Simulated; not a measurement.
# DyCd5, r2SCAN: a self-consistent calculation at fixed positions

Program: an electronic-structure code (development build), plane waves with its own PAW datasets. The cell is a known structure type with other elements put in, at an estimated volume. It was generated, and needn't be a real material.

## Input

Lengths are in Å, energies in eV and positions fractional. Keys for the starting density, mixing and convergence are left out.

```yaml
crystal:
  lattice:
    - [3.064181, 5.307313, 0.0]
    - [-3.064181, 5.307313, 0.0]
    - [0.0, 0.0, 4.755681]
  atoms:
    - { symbol: Dy, position: [0.0, 0.0, 0.0] }
    - { symbol: Cd, position: [0.5, 0.5, 0.5] }
    - { symbol: Cd, position: [0.5, 0.0, 0.5] }
    - { symbol: Cd, position: [0.0, 0.5, 0.5] }
    - { symbol: Cd, position: [0.3333, 0.3334, 0.0] }
    - { symbol: Cd, position: [0.6666, 0.6667, 0.0] }
kpoints:
  mp_grid: { grid: [4, 4, 4], shift: [0.0, 0.0, 0.5] }
magnetization:
  spin_polarized: false
scf:
  occupations: { method: gaussian, width: 0.1648 }
hamiltonian:
  pseudopotentials: { kind: paw }
  xc: r2scan
basis:
  ecutwfc: 500
```

## Result

- Free energy: -51955.2088 eV per cell, -8659.2015 eV per atom (its zero depends on the PAW datasets)
- Energy extrapolated to zero smearing: -51955.0859 eV per cell
- Valence electrons: 120
- k-points at the start of the run: 32 (the crystal's symmetry wasn't imposed)
- Spin: not polarised

Electrons near each atom are the smooth valence density's integral over a sphere (radii in Å: Dy 1.40, Cd 1.40). The spheres may overlap, only waves up to 11 Å⁻¹ are summed, and the values aren't ionic charges.

| Atom | Electrons |
|---|---|
| Dy 1 | 17.68 |
| Cd 2 | 18.74 |
| Cd 3 | 18.74 |
| Cd 4 | 18.74 |
| Cd 5 | 18.76 |
| Cd 6 | 18.76 |

Long-wave Fourier components of the smooth valence density, as its integral over the cell times exp(-iG·r), in electrons:

| h k l | d, Å | Re | Im |
|---|---|---|---|
| 0 1 0 | 5.307 | -18.1 | 0.01 |
| 1 0 0 | 5.307 | -18.1 | -0.01 |
| 1 1 0 | 5.307 | -18.1 | 0.00 |
| 0 0 1 | 4.756 | -0.81 | 0.00 |
| 0 1 1 | 3.542 | 13.9 | 0.00 |
| 0 1 -1 | 3.542 | 13.9 | 0.00 |
| 1 0 1 | 3.542 | 13.9 | 0.00 |
| 1 0 -1 | 3.542 | 13.9 | 0.00 |
| 1 1 1 | 3.542 | 13.9 | 0.00 |
| 1 1 -1 | 3.542 | 13.9 | 0.00 |
| 1 -1 0 | 3.064 | 26.3 | 0.02 |
| 1 2 0 | 3.064 | 26.3 | -0.01 |
| 2 1 0 | 3.064 | 26.3 | 0.01 |
| 0 2 0 | 2.654 | 36.1 | 0.01 |

This state isn't known to be the ground state.
